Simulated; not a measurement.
# Na2O6Fe4, r2SCAN +U: a self-consistent calculation at fixed positions

Program: an electronic-structure code (development build), plane waves with its own PAW datasets. The cell matches entry 1529899 of the Crystallography Open Database, at 0.969 times its volume per atom.

## Input

Lengths are in Å, energies in eV and positions fractional. Keys for the starting density, mixing and convergence are left out.

```yaml
crystal:
  lattice:
    - [1.50775053, 2.61150112, 0.0]
    - [4.5232516, -2.61150112, 0.0]
    - [0.0, 0.0, 7.69759347]
  atoms:
    - { symbol: Na, position: [0.0, 0.0, 0.5] }
    - { symbol: Na, position: [0.5, 0.5, 0.5] }
    - { symbol: O, position: [0.0, 0.33333, 0.665] }
    - { symbol: O, position: [0.5, 0.83333, 0.665] }
    - { symbol: O, position: [0.0, 0.66667, 0.335] }
    - { symbol: O, position: [0.5, 0.16667, 0.335] }
    - { symbol: O, position: [0.0, 0.0, 0.0] }
    - { symbol: O, position: [0.5, 0.5, 0.0] }
    - { symbol: Fe, position: [0.0, 0.33333, 0.1647], spin: 4.0 }
    - { symbol: Fe, position: [0.5, 0.83333, 0.1647], spin: 4.0 }
    - { symbol: Fe, position: [0.0, 0.66667, 0.8353], spin: 4.0 }
    - { symbol: Fe, position: [0.5, 0.16667, 0.8353], spin: 4.0 }
kpoints:
  mp_grid: { grid: [6, 4, 3], shift: [0.5, 0.5, 0.5] }
magnetization:
  spin_polarized: true
scf:
  occupations: { method: fermi_dirac }
  lower_state_search: full
hamiltonian:
  pseudopotentials: { kind: paw }
  xc: r2scan
  hubbard:
    projectors: all-electron-ortho-atomic
    sites:
      - { species: Fe, l: d, u_eff: 6.3 }
      - { species: O, l: p, u_eff: 5.05 }
basis:
  ecutwfc: 500
```

## Result

- Free energy: -24316.8704 eV per cell, -2026.4059 eV per atom (its zero depends on the PAW datasets)
- Energy extrapolated to zero smearing: -24316.8703 eV per cell
- Valence electrons: 118
- k-points at the start of the run: 36 (the crystal's symmetry wasn't imposed)
- Spin: collinear
- Total spin moment of the cell: about 16.0 μB

Electrons near each atom are the smooth valence density's integral over a sphere (radii in Å: Na 1.40, O 0.95, Fe 1.40). The spheres may overlap, only waves up to 11 Å⁻¹ are summed, and the values aren't ionic charges. The spin moments are the program's own, from other spheres that don't overlap.

| Atom | Electrons | Spin moment, μB |
|---|---|---|
| Na 1 | 9.03 | 0.00 |
| Na 2 | 9.01 | 0.00 |
| O 3 | 5.78 | 0.01 |
| O 4 | 5.57 | -0.72 |
| O 5 | 5.76 | 0.28 |
| O 6 | 5.76 | 0.26 |
| O 7 | 5.86 | 0.17 |
| O 8 | 5.86 | 0.14 |
| Fe 9 | 15.31 | 3.58 |
| Fe 10 | 15.03 | 4.16 |
| Fe 11 | 15.29 | 3.55 |
| Fe 12 | 15.27 | 3.55 |

Long-wave Fourier components of the smooth valence density, as its integral over the cell times exp(-iG·r), in electrons:

| h k l | d, Å | Re | Im |
|---|---|---|---|
| 0 0 1 | 7.698 | 13.1 | -0.05 |
| 0 1 0 | 5.223 | -0.22 | -0.38 |
| 0 1 1 | 4.322 | -0.08 | -0.02 |
| 0 1 -1 | 4.322 | -0.05 | -0.03 |
| 0 0 2 | 3.849 | -9.04 | 0.41 |
| 0 1 2 | 3.098 | -0.33 | 0.34 |
| 0 1 -2 | 3.098 | 0.40 | -0.02 |
| 1 0 0 | 3.015 | 0.46 | 0.00 |
| 1 0 1 | 2.808 | -0.01 | 0.07 |
| 1 0 -1 | 2.808 | -0.07 | -0.04 |
| 1 -1 0 | 2.611 | -7.99 | -0.21 |
| 0 2 0 | 2.611 | -8.13 | -0.14 |
| 1 1 0 | 2.611 | -7.99 | 0.32 |
| 0 0 3 | 2.566 | -29.2 | 0.02 |

A later search on this cell and these settings reached a lower state, so the state above isn't the ground state.
